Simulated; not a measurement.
# Au3Cd3Ce3, PBE: a self-consistent calculation at fixed positions

Program: an electronic-structure code (development build), plane waves with its own PAW datasets. The cell matches entry 1510075 of the Crystallography Open Database, at 0.973 times its volume per atom.

## Input

Lengths are in Å, energies in eV and positions fractional. Keys for the starting density, mixing and convergence are left out.

```yaml
crystal:
  lattice:
    - [7.75873141, 0.0, 0.0]
    - [-3.8793657, 6.71925901, 0.0]
    - [0.0, 0.0, 4.06324797]
  atoms:
    - { symbol: Au, position: [0.0, 0.0, 0.0] }
    - { symbol: Cd, position: [0.7487, 0.0, 0.5] }
    - { symbol: Cd, position: [0.2513, 0.2513, 0.5] }
    - { symbol: Cd, position: [0.0, 0.7487, 0.5] }
    - { symbol: Au, position: [0.3333, 0.6667, 0.5] }
    - { symbol: Au, position: [0.6667, 0.3333, 0.5] }
    - { symbol: Ce, position: [0.40834, 0.0, 0.0] }
    - { symbol: Ce, position: [0.59166, 0.59166, 0.0] }
    - { symbol: Ce, position: [0.0, 0.40834, 0.0] }
kpoints:
  mp_grid: { grid: [3, 3, 5], shift: [0.0, 0.0, 0.0] }
magnetization:
  spin_polarized: true
scf:
  occupations: { method: fermi_dirac }
hamiltonian:
  pseudopotentials: { kind: paw }
  xc: pbe
basis:
  ecutwfc: 420
```

## Result

- Free energy: -83943.4123 eV per cell, -9327.0458 eV per atom (its zero depends on the PAW datasets)
- Energy extrapolated to zero smearing: -83943.0780 eV per cell
- Valence electrons: 153
- k-points at the start of the run: 12
- Spin: collinear
- Total spin moment of the cell: about -0.7 μB

Electrons near each atom are the smooth valence density's integral over a sphere (radii in Å: Au 1.40, Cd 1.40, Ce 1.40). The spheres may overlap, only waves up to 11 Å⁻¹ are summed, and the values aren't ionic charges. The spin moments are the program's own, from other spheres that don't overlap.

| Atom | Electrons | Spin moment, μB |
|---|---|---|
| Au 1 | 17.95 | 0.00 |
| Cd 2 | 18.85 | 0.00 |
| Cd 3 | 18.85 | 0.00 |
| Cd 4 | 18.85 | 0.00 |
| Au 5 | 17.94 | 0.00 |
| Au 6 | 17.94 | 0.00 |
| Ce 7 | 9.31 | -0.70 |
| Ce 8 | 9.31 | 0.72 |
| Ce 9 | 9.31 | -0.70 |

Long-wave Fourier components of the smooth valence density, as its integral over the cell times exp(-iG·r), in electrons:

| h k l | d, Å | Re | Im |
|---|---|---|---|
| 0 1 0 | 6.719 | 11.5 | 0.00 |
| 1 0 0 | 6.719 | 11.5 | 0.00 |
| 1 -1 0 | 6.719 | 11.4 | 0.00 |
| 0 0 1 | 4.063 | -41.6 | 0.00 |
| 1 1 0 | 3.879 | 18.2 | 18.4 |
| 1 -2 0 | 3.879 | 18.2 | 18.4 |
| 2 -1 0 | 3.879 | 18.2 | -18.4 |
| 0 1 1 | 3.477 | 8.02 | 0.00 |
| 0 1 -1 | 3.477 | 8.02 | 0.00 |
| 1 0 1 | 3.477 | 8.02 | 0.00 |
| 1 0 -1 | 3.477 | 8.02 | 0.00 |
| 1 -1 1 | 3.477 | 8.03 | 0.00 |
| 1 -1 -1 | 3.477 | 8.03 | 0.00 |
| 0 2 0 | 3.360 | -4.64 | 0.00 |

This state isn't known to be the ground state. An open f shell has many self-consistent states, and a run often ends in a higher one.
